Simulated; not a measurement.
# Cu2Ba2Te6Y2, revPBE +U: a self-consistent calculation at fixed positions

Program: an electronic-structure code (development build), plane waves with its own PAW datasets. The cell is a slab in vacuum. It was generated, and needn't be a real material.

## Input

Lengths are in Å, energies in eV and positions fractional. Keys for the starting density, mixing and convergence are left out.

```yaml
crystal:
  lattice:
    - [7.613038, 0.0, 0.0]
    - [0.014587, -11.369054, 0.0]
    - [0.0, 0.0, 17.071036]
  atoms:
    - { symbol: Cu, position: [0.881123, 0.755271, 0.08246] }
    - { symbol: Cu, position: [0.003931, 0.218838, 0.088657] }
    - { symbol: Ba, position: [0.41438, 0.731074, 0.145457] }
    - { symbol: Ba, position: [0.434502, 0.267856, 0.028547] }
    - { symbol: Te, position: [0.654148, 0.933258, 0.024103] }
    - { symbol: Te, position: [0.20219, 0.458729, 0.12318] }
    - { symbol: Te, position: [0.190955, 0.039731, 0.124289] }
    - { symbol: Te, position: [0.657205, 0.536051, 0.064374] }
    - { symbol: "Y", position: [0.853596, 0.972961, 0.204712] }
    - { symbol: "Y", position: [0.859087, 0.479964, 0.202413] }
    - { symbol: Te, position: [0.933244, 0.720497, 0.221087] }
    - { symbol: Te, position: [0.704709, 0.227626, 0.188256] }
kpoints:
  mp_grid: { grid: [3, 2, 1], shift: [0.0, 0.5, 0.0] }
magnetization:
  spin_polarized: false
scf:
  occupations: { method: cold, width: 0.2997 }
  lower_state_search: "off"
hamiltonian:
  pseudopotentials: { kind: paw }
  xc: revpbe
  hubbard:
    projectors: all-electron-ortho-atomic
    sites: [{ species: Cu, l: d, u_eff: 4.63 }]
basis:
  ecutwfc: 420
```

## Result

- Free energy: -74803.0691 eV per cell, -6233.5891 eV per atom (its zero depends on the PAW datasets)
- Energy extrapolated to zero smearing: -74803.0691 eV per cell
- Valence electrons: 176
- k-points at the start of the run: 3
- Spin: not polarised

Electrons near each atom are the smooth valence density's integral over a sphere (radii in Å: Cu 1.40, Ba 1.40, Te 1.40, Y 1.40). The spheres may overlap, only waves up to 11 Å⁻¹ are summed, and the values aren't ionic charges.

| Atom | Electrons |
|---|---|
| Cu 1 | 18.30 |
| Cu 2 | 18.20 |
| Ba 3 | 7.34 |
| Ba 4 | 7.33 |
| Te 5 | 14.02 |
| Te 6 | 14.17 |
| Te 7 | 14.14 |
| Te 8 | 14.19 |
| Y 9 | 8.75 |
| Y 10 | 8.88 |
| Te 11 | 14.30 |
| Te 12 | 14.14 |

Eigenvalues of the Hubbard occupation matrices (for one spin):

- Cu 1 3d: 0.98 0.99 0.99 0.99 1.00
- Cu 2 3d: 0.99 0.99 1.00 1.00 1.00

Long-wave Fourier components of the smooth valence density, as its integral over the cell times exp(-iG·r), in electrons:

| h k l | d, Å | Re | Im |
|---|---|---|---|
| 0 0 1 | 17.071 | 115 | -110 |
| 0 1 0 | 11.369 | 0.56 | 2.71 |
| 0 1 1 | 9.463 | 4.80 | 1.84 |
| 0 1 -1 | 9.463 | -0.30 | -4.70 |
| 0 0 2 | 8.536 | 7.57 | -115 |
| 1 0 0 | 7.613 | 31.4 | 36.0 |
| 1 0 1 | 6.953 | 32.8 | -12.9 |
| 1 0 -1 | 6.953 | -10.3 | 50.5 |
| 0 1 2 | 6.826 | 1.07 | 0.47 |
| 0 1 -2 | 6.826 | 8.76 | -6.67 |
| 1 1 0 | 6.330 | -15.0 | 6.96 |
| 1 -1 0 | 6.322 | 21.8 | -3.99 |
| 1 1 1 | 5.935 | -9.39 | -0.42 |
| 1 1 -1 | 5.935 | -20.7 | -3.64 |

This state isn't known to be the ground state.
